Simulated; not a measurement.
# Pt4Zr4Ge4, a composed functional: a self-consistent calculation at fixed positions

Program: an electronic-structure code (development build), plane waves with its own PAW datasets. The cell is strained, with displaced atoms. It was generated, and needn't be a real material.

## Input

Lengths are in Å, energies in eV and positions fractional. Keys for the starting density, mixing and convergence are left out.

```yaml
crystal:
  lattice:
    - [6.407208, 0.007941, -0.000285]
    - [0.004741, 3.880212, 0.029578]
    - [-0.000328, 0.05703, 7.521134]
  atoms:
    - { symbol: Pt, position: [0.139308, 0.265295, 0.063525] }
    - { symbol: Pt, position: [0.364638, 0.747918, 0.567805] }
    - { symbol: Pt, position: [0.653992, 0.266944, 0.436337] }
    - { symbol: Pt, position: [0.850736, 0.742912, 0.93294] }
    - { symbol: Zr, position: [0.02148, 0.237316, 0.687081] }
    - { symbol: Zr, position: [0.48613, 0.742042, 0.182707] }
    - { symbol: Zr, position: [0.522384, 0.265631, 0.81784] }
    - { symbol: Zr, position: [0.986566, 0.758635, 0.329177] }
    - { symbol: Ge, position: [0.24459, 0.245446, 0.355511] }
    - { symbol: Ge, position: [0.250961, 0.748695, 0.881337] }
    - { symbol: Ge, position: [0.767113, 0.220271, 0.11491] }
    - { symbol: Ge, position: [0.734112, 0.755737, 0.629993] }
kpoints:
  mp_grid: { grid: [3, 5, 3], shift: [0.0, 0.0, 0.0] }
magnetization:
  spin_polarized: false
scf:
  occupations: { method: tetrahedron }
  lower_state_search: "off"
hamiltonian:
  pseudopotentials: { kind: paw }
  xc:
    exchange: { pbe: { weight: 1.0, kappa: 1.292, mu: 0.1172 } }
    correlation: pbesol
basis:
  ecutwfc: 420
```

## Result

- Free energy: -83027.8993 eV per cell, -6918.9916 eV per atom (its zero depends on the PAW datasets)
- Valence electrons: 176
- k-points at the start of the run: 23
- Spin: not polarised

Electrons near each atom are the smooth valence density's integral over a sphere (radii in Å: Pt 1.40, Zr 1.40, Ge 1.40). The spheres may overlap, only waves up to 11 Å⁻¹ are summed, and the values aren't ionic charges.

| Atom | Electrons |
|---|---|
| Pt 1 | 17.47 |
| Pt 2 | 17.32 |
| Pt 3 | 17.32 |
| Pt 4 | 17.43 |
| Zr 5 | 10.18 |
| Zr 6 | 10.23 |
| Zr 7 | 10.29 |
| Zr 8 | 10.29 |
| Ge 9 | 13.76 |
| Ge 10 | 13.71 |
| Ge 11 | 13.77 |
| Ge 12 | 13.85 |

Long-wave Fourier components of the smooth valence density, as the integral over the cell of the density times exp(-iG·r), in electrons:

| h k l | d, Å | Re | Im |
|---|---|---|---|
| 0 0 1 | 7.521 | 2.02 | 0.63 |
| 1 0 0 | 6.407 | 0.53 | 1.68 |
| 1 0 -1 | 4.877 | 21.7 | 1.53 |
| 1 0 1 | 4.877 | 17.4 | -3.56 |
| 0 1 0 | 3.880 | -0.87 | 0.36 |
| 0 0 2 | 3.760 | 14.9 | 0.69 |
| 0 1 1 | 3.470 | -24.4 | -2.15 |
| 0 1 -1 | 3.427 | 24.1 | -0.64 |
| 1 1 0 | 3.322 | 1.74 | -2.71 |
| 1 -1 0 | 3.315 | 1.93 | 5.67 |
| 1 0 -2 | 3.243 | -10.2 | 1.41 |
| 1 0 2 | 3.243 | 11.6 | 5.23 |
| 2 0 0 | 3.204 | -26.0 | -1.40 |
| 1 1 1 | 3.054 | -4.39 | 3.01 |

This state isn't known to be the ground state.
